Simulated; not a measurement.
# ErPt, PBE: a self-consistent calculation at fixed positions

Program: an electronic-structure code (development build), plane waves with its own PAW datasets. The cell is a known structure type with other elements put in, at an estimated volume. It was generated, and needn't be a real material.

## Input

Lengths are in Å, energies in eV and positions fractional. Keys for the starting density, mixing and convergence are left out.

```yaml
crystal:
  lattice:
    - [0.0, 2.71339, 2.71339]
    - [2.71339, 0.0, 2.71339]
    - [2.71339, 2.71339, 0.0]
  atoms:
    - { symbol: Er, position: [0.0, 0.0, 0.0] }
    - { symbol: Pt, position: [0.5, 0.5, 0.5] }
kpoints:
  mp_grid: { grid: [6, 6, 6], shift: [0.0, 0.0, 0.0] }
magnetization:
  spin_polarized: false
scf:
  occupations: { method: fermi_dirac }
  lower_state_search: "off"
hamiltonian:
  pseudopotentials: { kind: paw }
  xc: pbe
basis:
  ecutwfc: 420
```

## Result

- Free energy: -24610.4947 eV per cell, -12305.2473 eV per atom (its zero depends on the PAW datasets)
- Energy extrapolated to zero smearing: -24610.2291 eV per cell
- Valence electrons: 40
- k-points at the start of the run: 16
- Spin: not polarised

Electrons near each atom are the smooth valence density's integral over a sphere (radii in Å: Er 1.40, Pt 1.40). The spheres may overlap, only waves up to 11 Å⁻¹ are summed, and the values aren't ionic charges.

| Atom | Electrons |
|---|---|
| Er 1 | 20.34 |
| Pt 2 | 17.25 |

Long-wave Fourier components of the smooth valence density, as its integral over the cell times exp(-iG·r), in electrons:

| h k l | d, Å | Re | Im |
|---|---|---|---|
| 0 0 1 | 3.133 | 3.62 | 0.00 |
| 0 1 0 | 3.133 | 3.62 | 0.00 |
| 1 0 0 | 3.133 | 3.62 | 0.00 |
| 1 1 1 | 3.133 | 3.62 | 0.00 |
| 0 1 1 | 2.713 | 23.4 | 0.00 |
| 1 0 1 | 2.713 | 23.4 | 0.00 |
| 1 1 0 | 2.713 | 23.4 | 0.00 |
| 0 1 -1 | 1.919 | 15.6 | 0.00 |
| 1 0 -1 | 1.919 | 15.6 | 0.00 |
| 1 1 2 | 1.919 | 15.6 | 0.00 |
| 1 2 1 | 1.919 | 15.6 | 0.00 |
| 1 -1 0 | 1.919 | 15.6 | 0.00 |
| 2 1 1 | 1.919 | 15.6 | 0.00 |
| 0 1 2 | 1.636 | 3.59 | 0.00 |

This state isn't known to be the ground state.
